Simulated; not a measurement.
# LuO3Co, HSE06: a self-consistent calculation at fixed positions

Program: an electronic-structure code (development build), plane waves with its own PAW datasets. The cell is a known structure type with other elements put in, then strained and with its atoms displaced. It was generated, and needn't be a real material.

## Input

Lengths are in Å, energies in eV and positions fractional. Keys for the starting density, mixing and convergence are left out.

```yaml
crystal:
  lattice:
    - [3.683141, -0.034247, -0.087365]
    - [-0.034247, 3.674592, -0.074026]
    - [-0.087365, -0.074026, 3.521231]
  atoms:
    - { symbol: Lu, position: [0.998239, 0.014838, 0.991255] }
    - { symbol: O, position: [0.520256, 0.495279, 0.015123] }
    - { symbol: O, position: [0.00752, 0.520671, 0.482345] }
    - { symbol: O, position: [0.527901, 0.983629, 0.504426] }
    - { symbol: Co, position: [0.47143, 0.475129, 0.486694], spin: 3.0 }
kpoints:
  mp_grid: { grid: [5, 5, 5], shift: [0, 0, 0] }
magnetization:
  spin_polarized: true
scf:
  occupations: { method: cold, width: 0.0226 }
hamiltonian:
  pseudopotentials: { kind: paw }
  xc: hse06
basis:
  ecutwfc: 420
```

## Result

- Free energy: -21560.6327 eV per cell, -4312.1265 eV per atom (its zero depends on the PAW datasets)
- Energy extrapolated to zero smearing: -21560.6327 eV per cell
- Valence electrons: 60
- k-points at the start of the run: 63
- Spin: collinear, with every site's spin moment under 0.01 μB

Electrons near each atom are the smooth valence density's integral over a sphere (radii in Å: Lu 1.40, O 0.95, Co 1.39). The spheres may overlap, only waves up to 11 Å⁻¹ are summed, and the values aren't ionic charges.

| Atom | Electrons |
|---|---|
| Lu 1 | 22.71 |
| O 2 | 5.92 |
| O 3 | 5.87 |
| O 4 | 5.83 |
| Co 5 | 19.21 |

Long-wave Fourier components of the smooth valence density, as its integral over the cell times exp(-iG·r), in electrons:

| h k l | d, Å | Re | Im |
|---|---|---|---|
| 1 0 0 | 3.679 | 0.69 | -0.93 |
| 0 1 0 | 3.672 | 0.46 | -2.87 |
| 0 0 1 | 3.516 | 0.40 | -0.97 |
| 1 -1 0 | 2.626 | 23.3 | 2.08 |
| 1 0 -1 | 2.607 | 23.1 | 0.64 |
| 0 1 -1 | 2.594 | 22.8 | -3.50 |
| 1 1 0 | 2.573 | 22.3 | 3.17 |
| 0 1 1 | 2.488 | 22.1 | 1.98 |
| 1 0 1 | 2.482 | 22.0 | 3.76 |
| 1 1 -1 | 2.143 | 13.5 | -5.54 |
| 1 -1 -1 | 2.109 | 13.0 | 0.14 |
| 1 -1 1 | 2.099 | 12.6 | -0.18 |
| 1 1 1 | 2.016 | 13.1 | -5.43 |
| 2 0 0 | 1.840 | 27.5 | 1.52 |

This state isn't known to be the ground state. A hybrid can settle in a wrong state on a partly filled d or f shell, so these values are doubtful.
